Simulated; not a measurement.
# F2Al2Sr, PBE: a self-consistent calculation at fixed positions

Program: an electronic-structure code (development build), plane waves with its own PAW datasets. The cell is a known structure type with other elements put in, then strained and with its atoms displaced. It was generated, and needn't be a real material.

## Input

Lengths are in Å, energies in eV and positions fractional. Keys for the starting density, mixing and convergence are left out.

```yaml
crystal:
  lattice:
    - [2.301913, 4.138404, -0.023867]
    - [-2.328484, 4.153745, 0.101487]
    - [-0.130786, 0.046756, 4.980624]
  atoms:
    - { symbol: F, position: [0.333417, 0.324011, 0.084009] }
    - { symbol: F, position: [0.681615, 0.65224, 0.898838] }
    - { symbol: Al, position: [0.332234, 0.355793, 0.459644] }
    - { symbol: Al, position: [0.685418, 0.6469, 0.531694] }
    - { symbol: Sr, position: [0.996037, 0.995934, 0.009675] }
kpoints:
  mp_grid: { grid: [5, 5, 4], shift: [0.0, 0.0, 0.0] }
magnetization:
  spin_polarized: false
scf:
  occupations: { method: fermi_dirac }
  lower_state_search: "off"
hamiltonian:
  pseudopotentials: { kind: paw }
  xc: pbe
basis:
  ecutwfc: 420
```

## Result

- Free energy: -6240.0073 eV per cell, -1248.0015 eV per atom (its zero depends on the PAW datasets)
- Energy extrapolated to zero smearing: -6239.9882 eV per cell
- Valence electrons: 30
- k-points at the start of the run: 51
- Spin: not polarised

Electrons near each atom are the smooth valence density's integral over a sphere (radii in Å: F 0.96, Al 1.40, Sr 1.40). The spheres may overlap, only waves up to 11 Å⁻¹ are summed, and the values aren't ionic charges.

| Atom | Electrons |
|---|---|
| F 1 | 6.72 |
| F 2 | 6.74 |
| Al 3 | 2.28 |
| Al 4 | 2.38 |
| Sr 5 | 7.95 |

Long-wave Fourier components of the smooth valence density, as its integral over the cell times exp(-iG·r), in electrons:

| h k l | d, Å | Re | Im |
|---|---|---|---|
| 0 0 1 | 4.975 | 14.3 | 0.04 |
| 1 1 0 | 4.146 | -1.34 | 0.21 |
| 0 1 0 | 4.049 | -1.58 | -0.30 |
| 1 0 0 | 4.029 | -0.53 | 0.48 |
| 0 1 1 | 3.230 | -4.50 | -1.47 |
| 1 1 1 | 3.214 | 6.00 | -0.07 |
| 1 0 -1 | 3.190 | 6.80 | 0.25 |
| 1 1 -1 | 3.156 | -5.02 | 0.79 |
| 1 0 1 | 3.075 | -4.66 | -0.24 |
| 0 1 -1 | 3.058 | 5.86 | 0.36 |
| 0 0 2 | 2.487 | 8.11 | 0.05 |
| 1 2 0 | 2.378 | 12.7 | 1.22 |
| 2 1 0 | 2.366 | 12.5 | 0.08 |
| 1 -1 0 | 2.313 | 12.2 | -1.12 |

This state isn't known to be the ground state.
